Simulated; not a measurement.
# Cl2YbRh2, a composed functional: a self-consistent calculation at fixed positions

Program: an electronic-structure code (development build), plane waves with its own PAW datasets. The cell is a known structure type with other elements put in, at an estimated volume. It was generated, and needn't be a real material.

## Input

Lengths are in Å, energies in eV and positions fractional. Keys for the starting density, mixing and convergence are left out.

```yaml
crystal:
  lattice:
    - [0.0, 4.366783, 0.0]
    - [4.366783, 0.0, 0.0]
    - [2.183391, 2.183391, -5.410102]
  atoms:
    - { symbol: Cl, position: [0.375, 0.375, 0.25], spin: 0.0 }
    - { symbol: Cl, position: [0.625, 0.625, 0.75], spin: 0.0 }
    - { symbol: Yb, position: [0.0, 0.0, 0.0], spin: 1.0 }
    - { symbol: Rh, position: [0.75, 0.25, 0.5], spin: 1.0 }
    - { symbol: Rh, position: [0.25, 0.75, 0.5], spin: 1.0 }
kpoints:
  mp_grid: { grid: [5, 5, 4], shift: [0, 0, 0] }
magnetization:
  spin_polarized: true
scf:
  occupations: { method: fermi_dirac }
hamiltonian:
  pseudopotentials: { kind: paw }
  xc:
    exchange: pbe
    correlation: pbe
    exx: { coeff: 0.264, omega: 0.234 }
basis:
  ecutwfc: 420
```

## Result

- Free energy: -28764.2466 eV per cell, -5752.8493 eV per atom (its zero depends on the PAW datasets)
- Energy extrapolated to zero smearing: -28764.2319 eV per cell
- Valence electrons: 72
- k-points at the start of the run: 33
- Spin: collinear
- Total spin moment of the cell: about 2.3 μB

Electrons near each atom are the smooth valence density's integral over a sphere (radii in Å: Cl 1.28, Yb 1.40, Rh 1.40). The spheres may overlap, only waves up to 11 Å⁻¹ are summed, and the values aren't ionic charges. The spin moments are the program's own, from other spheres that don't overlap.

| Atom | Electrons | Spin moment, μB |
|---|---|---|
| Cl 1 | 6.32 | 0.08 |
| Cl 2 | 6.32 | 0.08 |
| Yb 3 | 21.96 | -0.05 |
| Rh 4 | 16.07 | 1.11 |
| Rh 5 | 16.07 | 1.11 |

Long-wave Fourier components of the smooth valence density, as its integral over the cell times exp(-iG·r), in electrons:

| h k l | d, Å | Re | Im |
|---|---|---|---|
| 0 0 1 | 5.410 | -8.54 | 0.00 |
| 0 1 0 | 4.049 | 12.3 | 0.00 |
| 0 1 1 | 4.049 | 12.3 | 0.00 |
| 1 0 0 | 4.049 | 12.3 | 0.00 |
| 1 0 1 | 4.049 | 12.3 | 0.00 |
| 1 1 1 | 3.088 | 2.21 | 0.00 |
| 1 -1 0 | 3.088 | 1.99 | 0.00 |
| 0 1 2 | 2.781 | 20.0 | 0.00 |
| 0 1 -1 | 2.781 | 20.0 | 0.00 |
| 1 0 2 | 2.781 | 20.0 | 0.00 |
| 1 0 -1 | 2.781 | 20.0 | 0.00 |
| 0 0 2 | 2.705 | 29.1 | 0.00 |
| 1 1 0 | 2.682 | 34.9 | 0.00 |
| 1 1 2 | 2.682 | 34.9 | 0.00 |

This state isn't known to be the ground state.
